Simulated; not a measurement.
# NbO3K, B3LYP: a self-consistent calculation at fixed positions

Program: an electronic-structure code (development build), plane waves with its own PAW datasets. The cell is strained, with displaced atoms. It was generated, and needn't be a real material.

## Input

Lengths are in Å, energies in eV and positions fractional. Keys for the starting density, mixing and convergence are left out.

```yaml
crystal:
  lattice:
    - [4.044467, -0.015794, -0.001546]
    - [-0.015794, 4.024552, -0.001522]
    - [-0.001572, -0.001547, 4.092337]
  atoms:
    - { symbol: Nb, position: [0.468371, 0.499602, 0.469561] }
    - { symbol: O, position: [0.505722, 0.496131, 0.032656] }
    - { symbol: K, position: [0.030865, 0.998144, 0.016379] }
    - { symbol: O, position: [0.514098, 0.001598, 0.527129] }
    - { symbol: O, position: [0.971013, 0.499734, 0.530964] }
kpoints:
  mp_grid: { grid: [2, 2, 2], shift: [0, 0, 0] }
magnetization:
  spin_polarized: false
scf:
  occupations: { method: fermi_dirac }
hamiltonian:
  pseudopotentials: { kind: paw }
  xc: b3lyp
basis:
  ecutwfc: 420
```

## Result

The hybrid ran on the mesh above. Its free energy and density were then corrected to a 5×5×5 mesh, by adding the change that a BLYP run showed between the two meshes.

- Free energy: -7821.3648 eV per cell, -1564.2730 eV per atom (its zero depends on the PAW datasets)
- Valence electrons: 40
- k-points at the start of the run: 8
- Spin: not polarised

Electrons near each atom are the smooth valence density's integral over a sphere (radii in Å: Nb 1.40, O 0.95, K 1.40). The spheres may overlap, only waves up to 11 Å⁻¹ are summed, and the values aren't ionic charges.

| Atom | Electrons |
|---|---|
| Nb 1 | 11.88 |
| O 2 | 5.82 |
| K 3 | 7.91 |
| O 4 | 5.76 |
| O 5 | 5.76 |

Long-wave Fourier components of the smooth valence density, as the integral over the cell of the density times exp(-iG·r), in electrons:

| h k l | d, Å | Re | Im |
|---|---|---|---|
| 0 0 1 | 4.092 | -7.31 | -1.47 |
| 1 0 0 | 4.044 | -7.37 | -1.28 |
| 0 1 0 | 4.024 | -7.33 | -0.14 |
| 1 0 -1 | 2.878 | 7.04 | -2.46 |
| 1 0 1 | 2.876 | 5.98 | 1.01 |
| 0 1 -1 | 2.870 | 6.62 | -1.53 |
| 0 1 1 | 2.868 | 6.60 | 1.56 |
| 1 -1 0 | 2.864 | 6.47 | -0.48 |
| 1 1 0 | 2.842 | 6.44 | -0.05 |
| 1 -1 -1 | 2.346 | 9.77 | 1.87 |
| 1 -1 1 | 2.346 | 10.0 | -4.99 |
| 1 1 -1 | 2.335 | 9.70 | 2.03 |
| 1 1 1 | 2.333 | 10.0 | -4.77 |
| 0 0 2 | 2.046 | 15.4 | -2.75 |

This state isn't known to be the ground state.
